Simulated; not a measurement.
# VZn3, PBE +U with spin-orbit coupling: a self-consistent calculation at fixed positions

Program: an electronic-structure code (development build), plane waves with its own PAW datasets. The cell is strained, with displaced atoms. It was generated, and needn't be a real material.

## Input

Lengths are in Å, energies in eV and positions fractional. Keys for the starting density, mixing and convergence are left out.

```yaml
crystal:
  lattice:
    - [3.811575, -0.005707, -0.003314]
    - [-0.005707, 3.790943, -0.010309]
    - [-0.003314, -0.010309, 3.814809]
  atoms:
    - { symbol: V, position: [0.990933, 0.990145, 0.992683], spin: 2, spin_axis: [-0.00087, -0.0027, 1.0] }
    - { symbol: Zn, position: [0.010423, 0.512893, 0.506425] }
    - { symbol: Zn, position: [0.513532, 0.988478, 0.489196] }
    - { symbol: Zn, position: [0.524154, 0.503861, 0.033889] }
kpoints:
  mp_grid: { grid: [5, 5, 5], shift: [0.5, 0.0, 0.0] }
magnetization:
  noncollinear: true
  spin_orbit: true
scf:
  occupations: { method: methfessel_paxton, width: 0.0543 }
hamiltonian:
  pseudopotentials: { kind: paw_fr }
  xc: pbe
  hubbard:
    projectors: all-electron-ortho-atomic
    sites: [{ species: V, l: d, u_eff: 4.16 }]
basis:
  ecutwfc: 420
```

## Result

- Free energy: -12866.1777 eV per cell, -3216.5444 eV per atom (its zero depends on the PAW datasets)
- Energy extrapolated to zero smearing: -12866.1778 eV per cell
- Valence electrons: 49
- k-points at the start of the run: 125
- Spin: spinor wavefunctions
- Total spin moment of the cell: about (0.0, 0.0, 3.2) μB

Electrons near each atom are the smooth valence density's integral over a sphere (radii in Å: V 1.40, Zn 1.40). The spheres may overlap, only waves up to 11 Å⁻¹ are summed, and the values aren't ionic charges. The spin moments are the program's own, under a smooth weight round each atom that overlaps its neighbours', so an atom can show some of a neighbour's spin and they needn't add up to the total.

| Atom | Electrons | Spin moment (x, y, z), μB |
|---|---|---|
| V 1 | 12.33 | 0.00, -0.01, 2.63 |
| Zn 2 | 11.60 | 0.00, 0.00, 0.04 |
| Zn 3 | 11.59 | 0.00, 0.00, 0.04 |
| Zn 4 | 11.59 | 0.00, 0.00, 0.04 |

Eigenvalues of the Hubbard occupation matrices (spin and orbital together):

- V 1 3d: 0.06 0.07 0.08 0.08 0.08 0.74 0.75 0.76 0.84 0.88

Long-wave Fourier components of the smooth valence density, as the integral over the cell of the density times exp(-iG·r), in electrons:

| h k l | d, Å | Re | Im |
|---|---|---|---|
| 0 0 1 | 3.815 | 0.10 | -1.82 |
| 1 0 0 | 3.812 | 0.40 | 2.19 |
| 0 1 0 | 3.791 | 0.28 | 2.30 |
| 1 0 -1 | 2.699 | -0.24 | -1.40 |
| 0 1 -1 | 2.696 | -0.03 | -1.71 |
| 1 0 1 | 2.694 | 0.36 | 4.34 |
| 1 -1 0 | 2.692 | -0.13 | 0.07 |
| 1 1 0 | 2.684 | -0.27 | 0.80 |
| 0 1 1 | 2.682 | 0.02 | 0.63 |
| 1 -1 1 | 2.202 | 26.5 | -2.81 |
| 1 1 -1 | 2.200 | 26.9 | -0.56 |
| 1 -1 -1 | 2.197 | 26.7 | -0.89 |
| 1 1 1 | 2.190 | 26.1 | -2.43 |
| 0 0 2 | 1.907 | 23.1 | -1.68 |

This state isn't known to be the ground state.
